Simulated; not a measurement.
# Mn4O8K4, PBE +U: a self-consistent calculation at fixed positions

Program: an electronic-structure code (development build), plane waves with its own PAW datasets. The cell is a known structure type with other elements put in, at an estimated volume. It was generated, and needn't be a real material. It carries a charge of -2 e.

## Input

Lengths are in Å, energies in eV and positions fractional. Keys for the starting density, mixing and convergence are left out.

```yaml
crystal:
  lattice:
    - [2.88412801, 4.63071222, 0.0]
    - [2.88412801, -4.63071222, 0.0]
    - [0.0, 0.0, -9.52315985]
  atoms:
    - { symbol: Mn, position: [0.0, 0.0, 0.0], spin: 4.5 }
    - { symbol: Mn, position: [0.0, 0.0, 0.5], spin: -4.5 }
    - { symbol: Mn, position: [0.0, 0.0, 0.25], spin: 4.5 }
    - { symbol: Mn, position: [0.0, 0.0, 0.75], spin: -4.5 }
    - { symbol: O, position: [0.333, 0.167, 0.375] }
    - { symbol: O, position: [0.333, 0.167, 0.875] }
    - { symbol: O, position: [0.667, 0.833, 0.125] }
    - { symbol: O, position: [0.667, 0.833, 0.625] }
    - { symbol: O, position: [0.167, 0.333, 0.125] }
    - { symbol: O, position: [0.167, 0.333, 0.625] }
    - { symbol: O, position: [0.833, 0.667, 0.375] }
    - { symbol: O, position: [0.833, 0.667, 0.875] }
    - { symbol: K, position: [0.344, 0.656, 0.375] }
    - { symbol: K, position: [0.344, 0.656, 0.875] }
    - { symbol: K, position: [0.656, 0.344, 0.125] }
    - { symbol: K, position: [0.656, 0.344, 0.625] }
kpoints:
  mp_grid: { grid: [4, 4, 2], shift: [0.0, 0.0, 0.0] }
magnetization:
  spin_polarized: true
scf:
  occupations: { method: methfessel_paxton, width: 0.0199 }
hamiltonian:
  pseudopotentials: { kind: paw }
  xc: pbe
  hubbard:
    projectors: all-electron-ortho-atomic
    sites: [{ species: Mn, l: d, u_eff: 3.65 }]
total_charge: -2
basis:
  ecutwfc: 420
```

## Result

- Free energy: -26266.5343 eV per cell, -1641.6584 eV per atom (its zero depends on the PAW datasets)
- Energy extrapolated to zero smearing: -26266.5343 eV per cell
- Valence electrons: 146
- k-points at the start of the run: 20 (the crystal's symmetry wasn't imposed)
- Spin: collinear
- Total spin moment of the cell: about 0.0 μB

Electrons near each atom are the smooth valence density's integral over a sphere (radii in Å: Mn 1.40, O 0.95, K 1.40). The spheres may overlap, only waves up to 11 Å⁻¹ are summed, and the values aren't ionic charges. The spin moments are the program's own, from other spheres that don't overlap.

| Atom | Electrons | Spin moment, μB |
|---|---|---|
| Mn 1 | 14.86 | 3.17 |
| Mn 2 | 14.86 | -3.17 |
| Mn 3 | 14.93 | 2.84 |
| Mn 4 | 14.93 | -2.84 |
| O 5 | 5.62 | 0.01 |
| O 6 | 5.62 | -0.01 |
| O 7 | 5.62 | -0.06 |
| O 8 | 5.62 | 0.06 |
| O 9 | 5.62 | -0.06 |
| O 10 | 5.62 | 0.06 |
| O 11 | 5.62 | 0.01 |
| O 12 | 5.62 | -0.01 |
| K 13 | 7.93 | 0.00 |
| K 14 | 7.93 | 0.00 |
| K 15 | 7.93 | 0.00 |
| K 16 | 7.93 | 0.00 |

Long-wave Fourier components of the smooth valence density, as the integral over the cell of the density times exp(-iG·r), in electrons:

| h k l | d, Å | Re | Im |
|---|---|---|---|
| 0 1 0 | 4.896 | 35.2 | 0.05 |
| 1 0 0 | 4.896 | 35.2 | -0.05 |
| 0 0 2 | 4.762 | -0.09 | -0.08 |
| 1 -1 0 | 4.631 | 61.7 | -0.08 |
| 0 1 2 | 3.414 | -18.9 | -0.06 |
| 0 1 -2 | 3.414 | 18.7 | 0.05 |
| 1 0 2 | 3.414 | 18.7 | -0.05 |
| 1 0 -2 | 3.414 | -18.9 | 0.06 |
| 1 -1 2 | 3.320 | 12.8 | 0.01 |
| 1 -1 -2 | 3.320 | -12.9 | -0.01 |
| 1 1 0 | 2.884 | 24.6 | 0.00 |
| 1 -2 0 | 2.722 | 56.8 | -0.05 |
| 2 -1 0 | 2.722 | 56.8 | -0.05 |
| 1 1 2 | 2.467 | -0.12 | -0.04 |

This state isn't known to be the ground state.
